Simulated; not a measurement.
# P2Sr2Ag2, HSE06: a self-consistent calculation at fixed positions

Program: an electronic-structure code (development build), plane waves with its own PAW datasets. The cell matches entry 7209350 of the Crystallography Open Database, at 0.981 times its volume per atom.

## Input

Lengths are in Å, energies in eV and positions fractional. Keys for the starting density, mixing and convergence are left out.

```yaml
crystal:
  lattice:
    - [4.381417, 0.0, 0.0]
    - [-2.190709, 3.794423, 0.0]
    - [0.0, 0.0, 8.178513]
  atoms:
    - { symbol: P, position: [0.3333, 0.6667, 0.25] }
    - { symbol: P, position: [0.6666, 0.3333, 0.75] }
    - { symbol: Sr, position: [0.0, 0.0, 0.0] }
    - { symbol: Sr, position: [0.0, 0.0, 0.5] }
    - { symbol: Ag, position: [0.3333, 0.6667, 0.75] }
    - { symbol: Ag, position: [0.6666, 0.3333, 0.25] }
kpoints:
  mp_grid: { grid: [3, 3, 1], shift: [0, 0, 0] }
magnetization:
  spin_polarized: false
scf:
  occupations: { method: cold, width: 0.0256 }
hamiltonian:
  pseudopotentials: { kind: paw }
  xc: hse06
basis:
  ecutwfc: 420
```

## Result

The hybrid ran on the mesh above. Its free energy and density were then corrected to a 5×5×3 mesh, by adding the change that a PBE run showed between the two meshes.

- Free energy: -23798.4607 eV per cell, -3966.4101 eV per atom (its zero depends on the PAW datasets)
- Valence electrons: 68
- k-points at the start of the run: 4
- Spin: not polarised

Electrons near each atom are the smooth valence density's integral over a sphere (radii in Å: P 1.39, Sr 1.40, Ag 1.40). The spheres may overlap, only waves up to 11 Å⁻¹ are summed, and the values aren't ionic charges.

| Atom | Electrons |
|---|---|
| P 1 | 4.57 |
| P 2 | 4.57 |
| Sr 3 | 8.03 |
| Sr 4 | 8.03 |
| Ag 5 | 18.25 |
| Ag 6 | 18.25 |

Long-wave Fourier components of the smooth valence density, as its integral over the cell times exp(-iG·r), in electrons:

| h k l | d, Å | Re | Im |
|---|---|---|---|
| 0 0 2 | 4.089 | -23.7 | 0.00 |
| 0 1 0 | 3.794 | -5.63 | 0.00 |
| 1 0 0 | 3.794 | -5.64 | -0.01 |
| 1 -1 0 | 3.794 | -5.64 | -0.01 |
| 0 1 1 | 3.442 | -19.8 | 0.00 |
| 0 1 -1 | 3.442 | 19.8 | 0.00 |
| 1 0 1 | 3.442 | 19.8 | 0.01 |
| 1 0 -1 | 3.442 | -19.8 | -0.01 |
| 1 -1 1 | 3.442 | -19.8 | -0.01 |
| 1 -1 -1 | 3.442 | 19.8 | 0.01 |
| 0 1 2 | 2.781 | 21.8 | 0.00 |
| 0 1 -2 | 2.781 | 21.8 | 0.00 |
| 1 0 2 | 2.781 | 21.8 | 0.00 |
| 1 0 -2 | 2.781 | 21.8 | 0.00 |

This state isn't known to be the ground state.
